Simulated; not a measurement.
# Cr5Ga2, r2SCANh: a self-consistent calculation at fixed positions

Program: an electronic-structure code (development build), plane waves with its own PAW datasets. The cell is a crystal's, with a point defect. It was generated, and needn't be a real material.

## Input

Lengths are in Å, energies in eV and positions fractional. Keys for the starting density, mixing and convergence are left out.

```yaml
crystal:
  lattice:
    - [4.750466, 0.002949, 0.065088]
    - [0.002949, 4.662614, -0.129507]
    - [0.065088, -0.129507, 4.605419]
  atoms:
    - { symbol: Cr, position: [0.210874, 0.006525, 0.51083] }
    - { symbol: Cr, position: [0.515294, 0.741285, 0.936337] }
    - { symbol: Cr, position: [0.694313, 0.022305, 0.495398] }
    - { symbol: Cr, position: [0.490228, 0.213142, 0.96803] }
    - { symbol: Cr, position: [0.967479, 0.459081, 0.256045] }
    - { symbol: Ga, position: [0.993785, 0.995955, 0.994006] }
    - { symbol: Ga, position: [0.501811, 0.52131, 0.482216] }
kpoints:
  mp_grid: { grid: [2, 2, 2], shift: [0, 0, 0] }
magnetization:
  spin_polarized: false
scf:
  occupations: { method: fermi_dirac, width: 0.0529 }
hamiltonian:
  pseudopotentials: { kind: paw }
  xc: r2scanh
basis:
  ecutwfc: 500
```

## Result

The hybrid ran on the mesh above. Its free energy and density were then corrected to a 4×4×4 mesh, by adding the change that an r2SCAN run showed between the two meshes.

- Free energy: -24481.5778 eV per cell, -3497.3683 eV per atom (its zero depends on the PAW datasets)
- Valence electrons: 96
- k-points at the start of the run: 8
- Spin: not polarised

Electrons near each atom are the smooth valence density's integral over a sphere (radii in Å: Cr 1.40, Ga 1.40). The spheres may overlap, only waves up to 11 Å⁻¹ are summed, and the values aren't ionic charges.

| Atom | Electrons |
|---|---|
| Cr 1 | 13.60 |
| Cr 2 | 13.70 |
| Cr 3 | 13.76 |
| Cr 4 | 13.74 |
| Cr 5 | 13.24 |
| Ga 6 | 12.52 |
| Ga 7 | 12.61 |

Long-wave Fourier components of the smooth valence density, as its integral over the cell times exp(-iG·r), in electrons:

| h k l | d, Å | Re | Im |
|---|---|---|---|
| 1 0 0 | 4.749 | -13.1 | 3.01 |
| 0 1 0 | 4.657 | 14.1 | -3.05 |
| 0 0 1 | 4.599 | -1.52 | -5.07 |
| 0 1 -1 | 3.368 | 5.77 | -11.3 |
| 1 0 1 | 3.351 | 3.58 | -13.3 |
| 1 1 0 | 3.329 | 6.81 | -5.69 |
| 1 -1 0 | 3.321 | 7.08 | 1.13 |
| 1 0 -1 | 3.259 | -1.80 | 14.5 |
| 0 1 1 | 3.184 | -2.90 | 11.9 |
| 1 -1 1 | 2.772 | 1.56 | 7.83 |
| 1 1 -1 | 2.723 | -0.84 | -4.48 |
| 1 1 1 | 2.671 | -3.86 | 8.57 |
| 1 -1 -1 | 2.620 | 2.06 | -8.91 |
| 2 0 0 | 2.374 | 25.4 | -5.70 |

This state isn't known to be the ground state.
